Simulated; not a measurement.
# HoGa, r2SCAN +U: a self-consistent calculation at fixed positions

Program: an electronic-structure code (development build), plane waves with its own PAW datasets. The cell is a known structure type with other elements put in, then strained and with its atoms displaced. It was generated, and needn't be a real material.

## Input

Lengths are in Å, energies in eV and positions fractional. Keys for the starting density, mixing and convergence are left out.

```yaml
crystal:
  lattice:
    - [3.475244, -0.05951, -0.010855]
    - [-0.05951, 3.359131, -0.071468]
    - [-0.010855, -0.071468, 3.47801]
  atoms:
    - { symbol: Ho, position: [0.527798, 0.544693, 0.465277] }
    - { symbol: Ga, position: [0.960927, 0.984741, 0.027239] }
kpoints:
  mp_grid: { grid: [5, 5, 5], shift: [0.0, 0.5, 0.0] }
magnetization:
  spin_polarized: true
scf:
  occupations: { method: fermi_dirac }
hamiltonian:
  pseudopotentials: { kind: paw }
  xc: r2scan
  hubbard:
    projectors: all-electron-ortho-atomic
    sites: [{ species: Ho, l: f, u_eff: 2.13 }]
basis:
  ecutwfc: 500
```

## Result

- Free energy: -15122.9992 eV per cell, -7561.4996 eV per atom (its zero depends on the PAW datasets)
- Energy extrapolated to zero smearing: -15122.9915 eV per cell
- Valence electrons: 34
- k-points at the start of the run: 63
- Spin: collinear
- Total spin moment of the cell: about 4.1 μB

Electrons near each atom are the smooth valence density's integral over a sphere (radii in Å: Ho 1.40, Ga 1.40). The spheres may overlap, only waves up to 11 Å⁻¹ are summed, and the values aren't ionic charges. The spin moments are the program's own, from other spheres that don't overlap.

| Atom | Electrons | Spin moment, μB |
|---|---|---|
| Ho 1 | 18.96 | 4.02 |
| Ga 2 | 12.23 | -0.03 |

Eigenvalues of the Hubbard occupation matrices (spin up; spin down):

- Ho 1 4f: 1.00 1.00 1.00 1.00 1.00 1.00 1.00; 0.01 0.01 0.01 0.02 0.99 1.00 1.00

Long-wave Fourier components of the smooth valence density, as its integral over the cell times exp(-iG·r), in electrons:

| h k l | d, Å | Re | Im |
|---|---|---|---|
| 0 0 1 | 3.476 | -4.66 | -4.90 |
| 1 0 0 | 3.474 | -4.94 | 5.00 |
| 0 1 0 | 3.355 | -4.18 | 4.96 |
| 0 1 -1 | 2.466 | 17.8 | -3.31 |
| 1 0 -1 | 2.466 | 17.9 | -1.10 |
| 1 -1 0 | 2.457 | 19.3 | 2.42 |
| 1 0 1 | 2.448 | 19.3 | 1.10 |
| 1 1 0 | 2.372 | 17.3 | -2.21 |
| 0 1 1 | 2.365 | 18.8 | -1.27 |
| 1 -1 1 | 2.031 | -2.04 | -3.16 |
| 1 1 -1 | 1.992 | -1.34 | 9.13 |
| 1 -1 -1 | 1.982 | -2.70 | 3.17 |
| 1 1 1 | 1.928 | -2.09 | 3.22 |
| 0 0 2 | 1.738 | 12.7 | 1.17 |

This state isn't known to be the ground state. An open f shell has many self-consistent states, and a run often ends in a higher one.
